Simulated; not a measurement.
# Pt4Zr4Ge4, a composed functional: a self-consistent calculation at fixed positions

Program: an electronic-structure code (development build), plane waves with its own PAW datasets. The cell is a known structure type with other elements put in, at an estimated volume, with no exact symmetry. It was generated, and needn't be a real material.

## Input

Lengths are in Å, energies in eV and positions fractional. Keys for the starting density, mixing and convergence are left out.

```yaml
crystal:
  lattice:
    - [6.7226043, 0.00306587, -0.14925369]
    - [0.00183104, 3.94727208, 0.01631663]
    - [-0.17182131, 0.03146007, 7.63308191]
  atoms:
    - { symbol: Pt, position: [0.145677, 0.231436, 0.06172] }
    - { symbol: Pt, position: [0.357814, 0.764695, 0.56432] }
    - { symbol: Pt, position: [0.641789, 0.233133, 0.437593] }
    - { symbol: Pt, position: [0.858334, 0.726159, 0.928056] }
    - { symbol: Zr, position: [0.035851, 0.234114, 0.679362] }
    - { symbol: Zr, position: [0.469848, 0.725549, 0.17755] }
    - { symbol: Zr, position: [0.513071, 0.242713, 0.818158] }
    - { symbol: Zr, position: [0.979145, 0.731475, 0.316906] }
    - { symbol: Ge, position: [0.26086, 0.231761, 0.389035] }
    - { symbol: Ge, position: [0.247313, 0.734184, 0.873627] }
    - { symbol: Ge, position: [0.766396, 0.251451, 0.129869] }
    - { symbol: Ge, position: [0.748132, 0.768952, 0.610936] }
kpoints:
  mp_grid: { grid: [3, 5, 3], shift: [0.5, 0.0, 0.5] }
magnetization:
  spin_polarized: false
scf:
  occupations: { method: fermi_dirac, width: 0.0295 }
  lower_state_search: "off"
hamiltonian:
  pseudopotentials: { kind: paw }
  xc: { exchange: r2scan, correlation: pbe }
basis:
  ecutwfc: 500
```

## Result

- Free energy: -84138.8493 eV per cell, -7011.5708 eV per atom (its zero depends on the PAW datasets)
- Energy extrapolated to zero smearing: -84138.8476 eV per cell
- Valence electrons: 176
- k-points at the start of the run: 23
- Spin: not polarised

Electrons near each atom are the smooth valence density's integral over a sphere (radii in Å: Pt 1.40, Zr 1.40, Ge 1.40). The spheres may overlap, only waves up to 11 Å⁻¹ are summed, and the values aren't ionic charges.

| Atom | Electrons |
|---|---|
| Pt 1 | 17.25 |
| Pt 2 | 17.36 |
| Pt 3 | 17.32 |
| Pt 4 | 17.21 |
| Zr 5 | 10.03 |
| Zr 6 | 9.96 |
| Zr 7 | 10.00 |
| Zr 8 | 10.01 |
| Ge 9 | 13.61 |
| Ge 10 | 13.58 |
| Ge 11 | 13.45 |
| Ge 12 | 13.56 |

Long-wave Fourier components of the smooth valence density, as the integral over the cell of the density times exp(-iG·r), in electrons:

| h k l | d, Å | Re | Im |
|---|---|---|---|
| 0 0 1 | 7.627 | -2.01 | 0.97 |
| 1 0 0 | 6.718 | 0.14 | -2.33 |
| 1 0 -1 | 5.157 | 18.7 | -0.67 |
| 1 0 1 | 4.933 | 22.6 | -1.05 |
| 0 1 0 | 3.947 | 2.63 | -0.20 |
| 0 0 2 | 3.814 | 19.5 | 0.46 |
| 0 1 1 | 3.518 | -28.8 | 0.67 |
| 0 1 -1 | 3.494 | 17.6 | -0.47 |
| 1 1 0 | 3.405 | -1.92 | -1.28 |
| 1 -1 0 | 3.401 | -0.72 | -1.63 |
| 1 0 -2 | 3.382 | -11.3 | -0.04 |
| 2 0 0 | 3.359 | -26.4 | 3.27 |
| 1 0 2 | 3.255 | 9.45 | -1.03 |
| 1 -1 -1 | 3.142 | 4.03 | -1.41 |

This state isn't known to be the ground state.
